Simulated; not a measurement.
# PbMnF3, LDA +U with spin-orbit coupling: a self-consistent calculation at fixed positions

Program: an electronic-structure code (development build), plane waves with its own PAW datasets. The cell is a known structure type with other elements put in, at an estimated volume. It was generated, and needn't be a real material.

## Input

Lengths are in Å, energies in eV and positions fractional. Keys for the starting density, mixing and convergence are left out.

```yaml
crystal:
  lattice:
    - [4.07256, 0.0, 0.0]
    - [0.0, 4.07256, 0.0]
    - [0.0, 0.0, 4.07256]
  atoms:
    - { symbol: Pb, position: [0.0, 0.0, 0.0] }
    - { symbol: Mn, position: [0.5, 0.5, 0.5], spin: 4.5, spin_axis: [0.0, 0.0, 1.0] }
    - { symbol: F, position: [0.0, 0.5, 0.5] }
    - { symbol: F, position: [0.5, 0.0, 0.5] }
    - { symbol: F, position: [0.5, 0.5, 0.0] }
kpoints:
  mp_grid: { grid: [5, 5, 5], shift: [0.5, 0.5, 0.5] }
magnetization:
  noncollinear: true
  spin_orbit: true
scf:
  occupations: { method: cold, width: 0.0242 }
hamiltonian:
  pseudopotentials: { kind: paw_fr }
  xc: lda
  hubbard:
    projectors: all-electron-ortho-atomic
    sites: [{ species: Mn, l: d, u_eff: 3.03 }]
basis:
  ecutwfc: 420
```

## Result

- Free energy: -17861.4009 eV per cell, -3572.2802 eV per atom (its zero depends on the PAW datasets)
- Energy extrapolated to zero smearing: -17861.4009 eV per cell
- Valence electrons: 50
- k-points at the start of the run: 18
- Spin: spinor wavefunctions
- Total spin moment of the cell: about (0.0, 0.0, 4.8) μB

Electrons near each atom are the smooth valence density's integral over a sphere (radii in Å: Pb 1.40, Mn 1.40, F 0.96). The spheres may overlap, only waves up to 11 Å⁻¹ are summed, and the values aren't ionic charges. The spin moments are the program's own, under a smooth weight round each atom that overlaps its neighbours', so an atom can show some of a neighbour's spin and they needn't add up to the total.

| Atom | Electrons | Spin moment (x, y, z), μB |
|---|---|---|
| Pb 1 | 11.88 | 0.00, 0.00, -0.06 |
| Mn 2 | 14.57 | 0.00, 0.00, 4.30 |
| F 3 | 6.71 | 0.00, 0.00, 0.39 |
| F 4 | 6.71 | 0.00, 0.00, 0.39 |
| F 5 | 6.71 | 0.00, 0.00, 0.36 |

Eigenvalues of the Hubbard occupation matrices (spin and orbital together):

- Mn 2 3d: 0.03 0.03 0.03 0.09 0.09 0.99 0.99 1.00 1.00 1.00

Long-wave Fourier components of the smooth valence density, as its integral over the cell times exp(-iG·r), in electrons:

| h k l | d, Å | Re | Im |
|---|---|---|---|
| 0 0 1 | 4.073 | -8.43 | 0.00 |
| 0 1 0 | 4.073 | -8.44 | 0.00 |
| 1 0 0 | 4.073 | -8.44 | 0.00 |
| 0 1 1 | 2.880 | 11.9 | 0.00 |
| 0 1 -1 | 2.880 | 11.9 | 0.00 |
| 1 0 1 | 2.880 | 11.9 | 0.00 |
| 1 0 -1 | 2.880 | 11.9 | 0.00 |
| 1 1 0 | 2.880 | 11.9 | 0.00 |
| 1 -1 0 | 2.880 | 11.9 | 0.00 |
| 1 1 1 | 2.351 | 10.7 | 0.00 |
| 1 1 -1 | 2.351 | 10.7 | 0.00 |
| 1 -1 1 | 2.351 | 10.7 | 0.00 |
| 1 -1 -1 | 2.351 | 10.7 | 0.00 |
| 0 0 2 | 2.036 | 24.4 | 0.00 |

This state isn't known to be the ground state.
